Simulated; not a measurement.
# TbBi2ClO4, PBE: a self-consistent calculation at fixed positions

Program: an electronic-structure code (development build), plane waves with its own PAW datasets. The cell is strained, with displaced atoms. It was generated, and needn't be a real material.

## Input

Lengths are in Å, energies in eV and positions fractional. Keys for the starting density, mixing and convergence are left out.

```yaml
crystal:
  lattice:
    - [3.796549, -0.046267, -0.067445]
    - [-0.046267, 3.857693, 0.055632]
    - [-0.155619, 0.128363, 8.699155]
  atoms:
    - { symbol: Tb, position: [0.033888, 0.024569, 0.989327] }
    - { symbol: Bi, position: [0.461234, 0.507594, 0.713063] }
    - { symbol: Bi, position: [0.46109, 0.556224, 0.264566] }
    - { symbol: Cl, position: [0.989584, 0.015693, 0.480842] }
    - { symbol: O, position: [0.479536, 0.021992, 0.866722] }
    - { symbol: O, position: [0.990709, 0.47839, 0.842747] }
    - { symbol: O, position: [0.474278, 0.035978, 0.136644] }
    - { symbol: O, position: [0.994003, 0.529338, 0.140386] }
kpoints:
  mp_grid: { grid: [5, 5, 2], shift: [0.5, 0.0, 0.5] }
magnetization:
  spin_polarized: false
scf:
  occupations: { method: fermi_dirac }
  lower_state_search: "off"
hamiltonian:
  pseudopotentials: { kind: paw }
  xc: pbe
basis:
  ecutwfc: 420
```

## Result

- Free energy: -38084.4474 eV per cell, -4760.5559 eV per atom (its zero depends on the PAW datasets)
- Energy extrapolated to zero smearing: -38084.1190 eV per cell
- Valence electrons: 80
- k-points at the start of the run: 25
- Spin: not polarised

Electrons near each atom are the smooth valence density's integral over a sphere (radii in Å: Tb 1.40, Bi 1.40, Cl 1.28, O 0.95). The spheres may overlap, only waves up to 11 Å⁻¹ are summed, and the values aren't ionic charges.

| Atom | Electrons |
|---|---|
| Tb 1 | 17.38 |
| Bi 2 | 12.71 |
| Bi 3 | 12.88 |
| Cl 4 | 6.19 |
| O 5 | 5.74 |
| O 6 | 5.74 |
| O 7 | 5.76 |
| O 8 | 5.75 |

Long-wave Fourier components of the smooth valence density, as its integral over the cell times exp(-iG·r), in electrons:

| h k l | d, Å | Re | Im |
|---|---|---|---|
| 0 0 1 | 8.692 | 21.4 | 0.34 |
| 0 0 2 | 4.346 | -4.83 | 0.08 |
| 0 1 0 | 3.856 | -0.67 | -0.35 |
| 1 0 0 | 3.794 | -0.64 | -8.16 |
| 0 1 1 | 3.562 | 16.0 | -3.29 |
| 1 0 -1 | 3.523 | 10.9 | -3.89 |
| 0 1 -1 | 3.488 | 8.51 | -2.63 |
| 1 0 1 | 3.433 | 10.6 | -2.02 |
| 0 1 2 | 2.926 | 30.8 | 0.06 |
| 1 0 -2 | 2.909 | 27.1 | -2.61 |
| 0 0 3 | 2.897 | -0.64 | 1.48 |
| 0 1 -2 | 2.844 | 28.0 | -9.13 |
| 1 0 2 | 2.810 | 25.2 | 4.93 |
| 1 -1 0 | 2.736 | 10.0 | 2.53 |

This state isn't known to be the ground state.
